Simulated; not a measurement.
# Tl4Pb2Hf2S8, a composed functional: a self-consistent calculation at fixed positions

Program: an electronic-structure code (development build), plane waves with its own PAW datasets. The cell matches entry 4337051 of the Crystallography Open Database, at 1.041 times its volume per atom.

## Input

Lengths are in Å, energies in eV and positions fractional. Keys for the starting density, mixing and convergence are left out.

```yaml
crystal:
  lattice:
    - [0.0, 8.33561, 0.0]
    - [7.83829, -4.167805, 0.0]
    - [2.243617, 0.0, -6.419337]
  atoms:
    - { symbol: Tl, position: [0.62371, 0.49846, 0.76947] }
    - { symbol: Tl, position: [0.12525, 0.50154, 0.73053] }
    - { symbol: Tl, position: [0.37629, 0.50154, 0.23053] }
    - { symbol: Tl, position: [0.87475, 0.49846, 0.26947] }
    - { symbol: Pb, position: [0.62321, 0.0, 0.75] }
    - { symbol: Pb, position: [0.37679, 0.0, 0.25] }
    - { symbol: Hf, position: [0.12089, 0.0, 0.75] }
    - { symbol: Hf, position: [0.87911, 0.0, 0.25] }
    - { symbol: S, position: [0.1977, 0.1916, 0.9972] }
    - { symbol: S, position: [0.0061, 0.8084, 0.5028] }
    - { symbol: S, position: [0.8023, 0.8084, 0.0028] }
    - { symbol: S, position: [0.9939, 0.1916, 0.4972] }
    - { symbol: S, position: [0.4434, 0.2138, 0.5362] }
    - { symbol: S, position: [0.2296, 0.7862, 0.9638] }
    - { symbol: S, position: [0.5566, 0.7862, 0.4638] }
    - { symbol: S, position: [0.7704, 0.2138, 0.0362] }
kpoints:
  mp_grid: { grid: [3, 3, 3], shift: [0.0, 0.0, 0.0] }
magnetization:
  spin_polarized: false
scf:
  occupations: { method: fermi_dirac, width: 0.0264 }
  lower_state_search: "off"
hamiltonian:
  pseudopotentials: { kind: paw }
  xc:
    exchange: { pbe: { weight: 1.0, kappa: 1.27, mu: 0.2273 } }
    correlation: pbesol
basis:
  ecutwfc: 420
```

## Result

- Free energy: -108635.3632 eV per cell, -6789.7102 eV per atom (its zero depends on the PAW datasets)
- Energy extrapolated to zero smearing: -108635.3632 eV per cell
- Valence electrons: 180
- k-points at the start of the run: 10
- Spin: not polarised

Electrons near each atom are the smooth valence density's integral over a sphere (radii in Å: Tl 1.40, Pb 1.40, Hf 1.40, S 1.32). The spheres may overlap, only waves up to 11 Å⁻¹ are summed, and the values aren't ionic charges.

| Atom | Electrons |
|---|---|
| Tl 1 | 11.16 |
| Tl 2 | 11.16 |
| Tl 3 | 11.16 |
| Tl 4 | 11.16 |
| Pb 5 | 11.84 |
| Pb 6 | 11.84 |
| Hf 7 | 23.83 |
| Hf 8 | 23.83 |
| S 9 | 5.37 |
| S 10 | 5.37 |
| S 11 | 5.37 |
| S 12 | 5.37 |
| S 13 | 5.31 |
| S 14 | 5.31 |
| S 15 | 5.31 |
| S 16 | 5.31 |

Long-wave Fourier components of the smooth valence density, as its integral over the cell times exp(-iG·r), in electrons:

| h k l | d, Å | Re | Im |
|---|---|---|---|
| 0 1 0 | 7.399 | 39.0 | 0.00 |
| 1 0 0 | 7.263 | 22.3 | 0.00 |
| 1 -1 0 | 7.263 | 22.3 | 0.00 |
| 1 0 1 | 5.250 | 18.2 | 0.00 |
| 1 -1 -1 | 5.250 | -18.2 | 0.00 |
| 1 0 -1 | 4.465 | -17.9 | 0.00 |
| 1 -1 1 | 4.465 | 17.9 | 0.00 |
| 1 1 0 | 4.245 | 16.9 | 0.00 |
| 1 -2 0 | 4.245 | 16.9 | 0.00 |
| 2 -1 0 | 4.168 | -0.63 | 0.00 |
| 1 1 1 | 4.120 | 18.8 | 0.00 |
| 1 -2 -1 | 4.120 | -18.8 | 0.00 |
| 0 2 0 | 3.700 | 66.6 | 0.00 |
| 2 0 0 | 3.631 | 2.54 | 0.00 |

This state isn't known to be the ground state.
